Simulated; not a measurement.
# Pt6Sb4Sm3Rh, PBE: a self-consistent calculation at fixed positions

Program: an electronic-structure code (development build), plane waves with its own PAW datasets. The cell is a crystal's, with a point defect. It was generated, and needn't be a real material.

## Input

Lengths are in Å, energies in eV and positions fractional. Keys for the starting density, mixing and convergence are left out.

```yaml
crystal:
  lattice:
    - [0.017581, 4.424664, -0.022098]
    - [8.21919, -2.178589, -0.01239]
    - [-1.712487, 2.246807, -8.081813]
  atoms:
    - { symbol: Pt, position: [0.024644, 0.703207, 0.694622] }
    - { symbol: Pt, position: [0.965135, 0.310883, 0.339609] }
    - { symbol: Sb, position: [0.144742, 0.318366, 0.972357] }
    - { symbol: Sb, position: [0.838424, 0.698299, 0.013537] }
    - { symbol: Pt, position: [0.371566, 0.600675, 0.866146] }
    - { symbol: Pt, position: [0.641092, 0.413275, 0.163791] }
    - { symbol: Sm, position: [0.211186, 0.656498, 0.279411] }
    - { symbol: Sm, position: [0.851335, 0.337604, 0.697452] }
    - { symbol: Pt, position: [0.494652, 0.478999, 0.502533] }
    - { symbol: Sm, position: [0.506082, 0.995786, 0.002184] }
    - { symbol: Sb, position: [0.3903, 0.133723, 0.384816] }
    - { symbol: Sb, position: [0.65678, 0.887989, 0.596645] }
    - { symbol: Rh, position: [0.172416, 0.069206, 0.716612] }
    - { symbol: Pt, position: [0.793075, 0.9383, 0.279317] }
kpoints:
  mp_grid: { grid: [4, 3, 3], shift: [0.5, 0.5, 0.5] }
magnetization:
  spin_polarized: false
scf:
  occupations: { method: fermi_dirac }
  lower_state_search: "off"
hamiltonian:
  pseudopotentials: { kind: paw }
  xc: pbe
basis:
  ecutwfc: 420
```

## Result

- Free energy: -132209.1440 eV per cell, -9443.5103 eV per atom (its zero depends on the PAW datasets)
- Energy extrapolated to zero smearing: -132207.9020 eV per cell
- Valence electrons: 233
- k-points at the start of the run: 18
- Spin: not polarised

Electrons near each atom are the smooth valence density's integral over a sphere (radii in Å: Pt 1.40, Sb 1.40, Sm 1.40, Rh 1.40). The spheres may overlap, only waves up to 11 Å⁻¹ are summed, and the values aren't ionic charges.

| Atom | Electrons |
|---|---|
| Pt 1 | 16.93 |
| Pt 2 | 17.07 |
| Sb 3 | 13.31 |
| Sb 4 | 13.42 |
| Pt 5 | 17.17 |
| Pt 6 | 17.08 |
| Sm 7 | 13.72 |
| Sm 8 | 13.75 |
| Pt 9 | 16.92 |
| Sm 10 | 13.67 |
| Sb 11 | 13.26 |
| Sb 12 | 13.12 |
| Rh 13 | 16.25 |
| Pt 14 | 17.10 |

Long-wave Fourier components of the smooth valence density, as its integral over the cell times exp(-iG·r), in electrons:

| h k l | d, Å | Re | Im |
|---|---|---|---|
| 0 0 1 | 8.075 | -5.25 | -1.66 |
| 0 1 0 | 8.052 | -17.2 | -1.58 |
| 0 1 -1 | 6.398 | 7.32 | 8.75 |
| 0 1 1 | 5.192 | -21.5 | 10.8 |
| 1 -1 1 | 4.182 | 1.48 | 5.73 |
| 1 0 0 | 4.181 | 1.17 | 4.05 |
| 1 0 1 | 4.090 | 17.9 | 7.10 |
| 1 -1 0 | 4.051 | 2.82 | 7.11 |
| 0 0 2 | 4.038 | -17.0 | 3.42 |
| 0 2 0 | 4.026 | 7.09 | 5.75 |
| 0 1 -2 | 3.950 | -18.8 | 0.84 |
| 0 2 -1 | 3.941 | -23.5 | -2.78 |
| 1 -1 2 | 3.448 | -11.4 | 2.23 |
| 1 1 0 | 3.444 | -6.95 | 2.71 |

This state isn't known to be the ground state.
